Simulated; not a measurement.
# Se4Pd2Ni, r2SCAN: a self-consistent calculation at fixed positions

Program: an electronic-structure code (development build), plane waves with its own PAW datasets. The cell is a known structure type with other elements put in, then strained and with its atoms displaced. It was generated, and needn't be a real material.

## Input

Lengths are in Å, energies in eV and positions fractional. Keys for the starting density, mixing and convergence are left out.

```yaml
crystal:
  lattice:
    - [-0.006569, 3.640977, 0.035722]
    - [6.24402, -1.831576, -0.052033]
    - [3.054333, -0.059488, -5.552446]
  atoms:
    - { symbol: Se, position: [0.087634, 0.238364, 0.536555] }
    - { symbol: Se, position: [0.907751, 0.779605, 0.441447] }
    - { symbol: Se, position: [0.653647, 0.26022, 0.013622] }
    - { symbol: Se, position: [0.482112, 0.736874, 0.964359] }
    - { symbol: Pd, position: [0.753448, 0.452065, 0.30498] }
    - { symbol: Pd, position: [0.280267, 0.543429, 0.685874] }
    - { symbol: Ni, position: [0.015586, 0.027809, 0.020622] }
kpoints:
  mp_grid: { grid: [5, 4, 3], shift: [0.0, 0.0, 0.5] }
magnetization:
  spin_polarized: false
scf:
  occupations: { method: fermi_dirac }
  lower_state_search: "off"
hamiltonian:
  pseudopotentials: { kind: paw }
  xc: r2scan
basis:
  ecutwfc: 500
```

## Result

- Free energy: -41730.0003 eV per cell, -5961.4286 eV per atom (its zero depends on the PAW datasets)
- Energy extrapolated to zero smearing: -41729.9252 eV per cell
- Valence electrons: 118
- k-points at the start of the run: 31
- Spin: not polarised

Electrons near each atom are the smooth valence density's integral over a sphere (radii in Å: Se 1.40, Pd 1.40, Ni 1.38). The spheres may overlap, only waves up to 11 Å⁻¹ are summed, and the values aren't ionic charges.

| Atom | Electrons |
|---|---|
| Se 1 | 15.41 |
| Se 2 | 15.25 |
| Se 3 | 15.17 |
| Se 4 | 15.05 |
| Pd 5 | 17.72 |
| Pd 6 | 17.53 |
| Ni 7 | 17.82 |

Long-wave Fourier components of the smooth valence density, as its integral over the cell times exp(-iG·r), in electrons:

| h k l | d, Å | Re | Im |
|---|---|---|---|
| 0 0 1 | 5.535 | 5.74 | -2.37 |
| 0 1 0 | 5.452 | -12.2 | -3.45 |
| 0 1 1 | 5.421 | 16.6 | -5.18 |
| 1 0 0 | 3.460 | 13.7 | 7.47 |
| 1 -1 0 | 3.446 | 14.7 | 7.27 |
| 0 1 -1 | 3.185 | 21.5 | 0.26 |
| 1 -1 -1 | 3.182 | 22.6 | 2.66 |
| 0 1 2 | 3.167 | 15.9 | -6.38 |
| 1 0 1 | 3.131 | 6.00 | -0.10 |
| 0 2 1 | 3.120 | 18.0 | -8.97 |
| 1 0 -1 | 2.769 | -42.8 | 13.2 |
| 0 0 2 | 2.767 | 33.0 | 0.73 |
| 1 -2 -1 | 2.727 | 25.7 | -0.32 |
| 0 2 0 | 2.726 | -9.52 | -2.09 |

This state isn't known to be the ground state.
